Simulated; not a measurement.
# Cr2Sb2, RPBE with spin-orbit coupling: a self-consistent calculation at fixed positions

Program: an electronic-structure code (development build), plane waves with its own PAW datasets. The cell is a known structure type with other elements put in, at an estimated volume. It was generated, and needn't be a real material.

## Input

Lengths are in Å, energies in eV and positions fractional. Keys for the starting density, mixing and convergence are left out.

```yaml
crystal:
  lattice:
    - [2.981848, 2.981848, 5.963696]
    - [5.963696, 2.981848, 2.981848]
    - [2.981848, 5.963696, 2.981848]
  atoms:
    - { symbol: Cr, position: [0.0, 0.0, 0.0], spin: 3, spin_axis: [0.40825, 0.8165, 0.40825] }
    - { symbol: Cr, position: [0.5, 0.5, 0.5], spin: 3, spin_axis: [0.40825, 0.8165, 0.40825] }
    - { symbol: Sb, position: [0.125, 0.125, 0.125] }
    - { symbol: Sb, position: [0.625, 0.625, 0.625] }
kpoints:
  mp_grid: { grid: [5, 5, 5], shift: [0.5, 0.5, 0.5] }
magnetization:
  noncollinear: true
  spin_orbit: true
scf:
  occupations: { method: fermi_dirac }
hamiltonian:
  pseudopotentials: { kind: paw_fr }
  xc: rpbe
basis:
  ecutwfc: 420
```

## Result

- Free energy: -19753.7446 eV per cell, -4938.4361 eV per atom (its zero depends on the PAW datasets)
- Energy extrapolated to zero smearing: -19753.7162 eV per cell
- Valence electrons: 58
- k-points at the start of the run: 65
- Spin: spinor wavefunctions
- Total spin moment of the cell: about (3.3, 3.9, 3.3) μB

Electrons near each atom are the smooth valence density's integral over a sphere (radii in Å: Cr 1.40, Sb 1.40). The spheres may overlap, only waves up to 11 Å⁻¹ are summed, and the values aren't ionic charges. The spin moments are the program's own, under a smooth weight round each atom that overlaps its neighbours', so an atom can show some of a neighbour's spin and they needn't add up to the total.

| Atom | Electrons | Spin moment (x, y, z), μB |
|---|---|---|
| Cr 1 | 13.24 | 1.54, 1.83, 1.54 |
| Cr 2 | 13.24 | 1.54, 1.83, 1.54 |
| Sb 3 | 13.37 | -0.08, -0.09, -0.08 |
| Sb 4 | 13.37 | -0.08, -0.09, -0.08 |

Long-wave Fourier components of the smooth valence density, as the integral over the cell of the density times exp(-iG·r), in electrons:

| h k l | d, Å | Re | Im |
|---|---|---|---|
| 0 1 1 | 3.443 | 20.3 | -19.8 |
| 1 0 1 | 3.443 | 20.3 | -19.8 |
| 1 1 0 | 3.443 | 20.3 | -19.8 |
| 2 2 2 | 3.443 | 20.3 | 19.8 |
| 1 1 2 | 2.982 | 0.97 | 0.00 |
| 2 1 1 | 2.982 | 0.97 | 0.00 |
| 1 2 1 | 2.982 | 0.97 | 0.00 |
| 0 1 -1 | 2.108 | 26.6 | 0.00 |
| 1 0 -1 | 2.108 | 26.6 | 0.00 |
| 1 -1 0 | 2.108 | 26.6 | 0.00 |
| 3 2 3 | 2.108 | 26.6 | 0.00 |
| 3 3 2 | 2.108 | 26.6 | 0.00 |
| 2 3 3 | 2.108 | 26.6 | 0.00 |
| 0 0 2 | 1.798 | 11.8 | -10.1 |

This state isn't known to be the ground state.
